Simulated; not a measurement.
# K2PdCl6, a composed functional: a self-consistent calculation at fixed positions

Program: an electronic-structure code (development build), plane waves with its own PAW datasets. The cell matches entry 9011293 of the Crystallography Open Database, at 0.961 times its volume per atom.

## Input

Lengths are in Å, energies in eV and positions fractional. Keys for the starting density, mixing and convergence are left out.

```yaml
crystal:
  lattice:
    - [0.0, 4.01746895, 4.01746895]
    - [4.01746895, 0.0, 4.01746895]
    - [4.01746895, 4.01746895, 0.0]
  atoms:
    - { symbol: K, position: [0.25, 0.25, 0.25] }
    - { symbol: K, position: [0.75, 0.75, 0.75] }
    - { symbol: Pd, position: [0.0, 0.0, 0.0] }
    - { symbol: Cl, position: [0.7621, 0.2379, 0.2379] }
    - { symbol: Cl, position: [0.2379, 0.7621, 0.2379] }
    - { symbol: Cl, position: [0.2379, 0.7621, 0.7621] }
    - { symbol: Cl, position: [0.7621, 0.2379, 0.7621] }
    - { symbol: Cl, position: [0.2379, 0.2379, 0.7621] }
    - { symbol: Cl, position: [0.7621, 0.7621, 0.2379] }
kpoints:
  mp_grid: { grid: [4, 4, 4], shift: [0.0, 0.0, 0.0] }
magnetization:
  spin_polarized: false
scf:
  occupations: { method: tetrahedron }
  lower_state_search: "off"
hamiltonian:
  pseudopotentials: { kind: paw }
  xc:
    exchange: { pbe: { weight: 1.0, kappa: 0.806, mu: 0.2034 } }
    correlation: pbe
basis:
  ecutwfc: 420
```

## Result

- Free energy: -16476.3314 eV per cell, -1830.7035 eV per atom (its zero depends on the PAW datasets)
- Valence electrons: 78
- k-points at the start of the run: 8
- Spin: not polarised

Electrons near each atom are the smooth valence density's integral over a sphere (radii in Å: K 1.40, Pd 1.40, Cl 1.28). The spheres may overlap, only waves up to 11 Å⁻¹ are summed, and the values aren't ionic charges.

| Atom | Electrons |
|---|---|
| K 1 | 8.12 |
| K 2 | 8.12 |
| Pd 3 | 20.99 |
| Cl 4 | 6.96 |
| Cl 5 | 6.96 |
| Cl 6 | 6.96 |
| Cl 7 | 6.96 |
| Cl 8 | 6.96 |
| Cl 9 | 6.96 |

Long-wave Fourier components of the smooth valence density, as its integral over the cell times exp(-iG·r), in electrons:

| h k l | d, Å | Re | Im |
|---|---|---|---|
| 0 0 1 | 4.639 | 17.0 | 0.00 |
| 0 1 0 | 4.639 | 17.0 | 0.00 |
| 1 0 0 | 4.639 | 17.0 | 0.00 |
| 1 1 1 | 4.639 | 17.0 | 0.00 |
| 0 1 1 | 4.018 | 10.6 | 0.00 |
| 1 0 1 | 4.018 | 10.6 | 0.00 |
| 1 1 0 | 4.018 | 10.6 | 0.00 |
| 0 1 -1 | 2.841 | 14.0 | 0.00 |
| 1 0 -1 | 2.841 | 14.0 | 0.00 |
| 1 1 2 | 2.841 | 14.0 | 0.00 |
| 1 2 1 | 2.841 | 14.0 | 0.00 |
| 1 -1 0 | 2.841 | 14.0 | 0.00 |
| 2 1 1 | 2.841 | 14.0 | 0.00 |
| 0 1 2 | 2.423 | 9.14 | 0.00 |

This state isn't known to be the ground state.
